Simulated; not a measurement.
# Co2CrGa, HSE06: a self-consistent calculation at fixed positions

Program: an electronic-structure code (development build), plane waves with its own PAW datasets. The cell is a known structure type with other elements put in, at an estimated volume. It was generated, and needn't be a real material.

## Input

Lengths are in Å, energies in eV and positions fractional. Keys for the starting density, mixing and convergence are left out.

```yaml
crystal:
  lattice:
    - [0.0, 2.9149294, 2.9149294]
    - [2.9149294, 0.0, 2.9149294]
    - [2.9149294, 2.9149294, 0.0]
  atoms:
    - { symbol: Co, position: [0.25, 0.25, 0.25], spin: 3.0 }
    - { symbol: Co, position: [0.75, 0.75, 0.75], spin: 3.0 }
    - { symbol: Cr, position: [0.0, 0.0, 0.0], spin: 3.0 }
    - { symbol: Ga, position: [0.5, 0.5, 0.5] }
kpoints:
  mp_grid: { grid: [5, 5, 5], shift: [0, 0, 0] }
magnetization:
  spin_polarized: true
scf:
  occupations: { method: fermi_dirac }
hamiltonian:
  pseudopotentials: { kind: paw }
  xc: hse06
basis:
  ecutwfc: 420
```

## Result

- Free energy: -17408.7710 eV per cell, -4352.1927 eV per atom (its zero depends on the PAW datasets)
- Energy extrapolated to zero smearing: -17408.7522 eV per cell
- Valence electrons: 61
- k-points at the start of the run: 10
- Spin: collinear
- Total spin moment of the cell: about 3.0 μB

Electrons near each atom are the smooth valence density's integral over a sphere (radii in Å: Co 1.39, Cr 1.40, Ga 1.40). The spheres may overlap, only waves up to 11 Å⁻¹ are summed, and the values aren't ionic charges. The spin moments are the program's own, from other spheres that don't overlap.

| Atom | Electrons | Spin moment, μB |
|---|---|---|
| Co 1 | 16.96 | -1.87 |
| Co 2 | 16.99 | 1.69 |
| Cr 3 | 13.75 | 3.14 |
| Ga 4 | 12.65 | -0.07 |

Long-wave Fourier components of the smooth valence density, as its integral over the cell times exp(-iG·r), in electrons:

| h k l | d, Å | Re | Im |
|---|---|---|---|
| 0 0 1 | 3.366 | 0.44 | 0.04 |
| 0 1 0 | 3.366 | 0.44 | 0.04 |
| 1 0 0 | 3.366 | 0.44 | 0.04 |
| 1 1 1 | 3.366 | 0.44 | -0.04 |
| 0 1 1 | 2.915 | -6.62 | 0.00 |
| 1 0 1 | 2.915 | -6.62 | 0.00 |
| 1 1 0 | 2.915 | -6.62 | 0.00 |
| 0 1 -1 | 2.061 | 33.6 | 0.00 |
| 1 0 -1 | 2.061 | 33.6 | 0.00 |
| 1 1 2 | 2.061 | 33.6 | 0.00 |
| 1 2 1 | 2.061 | 33.6 | 0.00 |
| 1 -1 0 | 2.061 | 33.6 | 0.00 |
| 2 1 1 | 2.061 | 33.6 | 0.00 |
| 0 1 2 | 1.758 | -0.53 | -0.04 |

This state isn't known to be the ground state.
